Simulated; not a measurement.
# Rb, a composed functional: a self-consistent calculation at fixed positions

Program: an electronic-structure code (development build), plane waves with its own PAW datasets. The cell is a known structure type with other elements put in, then strained and with its atoms displaced. It was generated, and needn't be a real material.

## Input

Lengths are in Å, energies in eV and positions fractional. Keys for the starting density, mixing and convergence are left out.

```yaml
crystal:
  lattice:
    - [-2.009957, 2.078797, 2.318427]
    - [2.057422, -1.948015, 2.235109]
    - [2.155343, 2.093401, -2.187644]
  atoms:
    - { symbol: Rb, position: [0.00325, 0.938689, 0.956273] }
kpoints:
  mp_grid: { grid: [3, 4, 4], shift: [0, 0, 0] }
magnetization:
  spin_polarized: false
scf:
  occupations: { method: fermi_dirac, width: 0.0539 }
hamiltonian:
  pseudopotentials: { kind: paw }
  xc: { exchange: pbesol, correlation: pbesol, exx: { coeff: 0.376 } }
basis:
  ecutwfc: 420
```

## Result

The hybrid ran on the mesh above. Its free energy and density were then corrected to a 6×6×6 mesh, by adding the change that a PBEsol run showed between the two meshes.

- Free energy: -3241.1220 eV per cell, -3241.1220 eV per atom (its zero depends on the PAW datasets)
- Valence electrons: 9
- k-points at the start of the run: 26
- Spin: not polarised

Electrons near each atom are the smooth valence density's integral over a sphere (radii in Å: Rb 1.40). The spheres may overlap, only waves up to 11 Å⁻¹ are summed, and the values aren't ionic charges.

| Atom | Electrons |
|---|---|
| Rb 1 | 7.51 |

Long-wave Fourier components of the smooth valence density, as its integral over the cell times exp(-iG·r), in electrons:

| h k l | d, Å | Re | Im |
|---|---|---|---|
| 1 0 0 | 3.163 | 4.36 | -0.09 |
| 0 1 0 | 3.116 | 3.99 | 1.62 |
| 0 0 1 | 3.064 | 4.08 | 1.15 |
| 1 0 -1 | 3.059 | 4.00 | -1.22 |
| 0 1 -1 | 2.983 | 4.06 | 0.45 |
| 1 -1 0 | 2.861 | 3.57 | -1.54 |
| 1 1 -1 | 2.273 | 2.58 | 0.23 |
| 1 -1 -1 | 2.102 | 1.65 | -1.34 |
| 1 -1 1 | 2.080 | 2.04 | -0.27 |
| 1 1 0 | 1.877 | 1.40 | 0.53 |
| 1 0 1 | 1.807 | 1.25 | 0.32 |
| 0 1 1 | 1.806 | 1.02 | 0.79 |
| 2 0 -1 | 1.804 | 1.23 | -0.40 |
| 1 1 -2 | 1.778 | 1.19 | -0.22 |

This state isn't known to be the ground state.
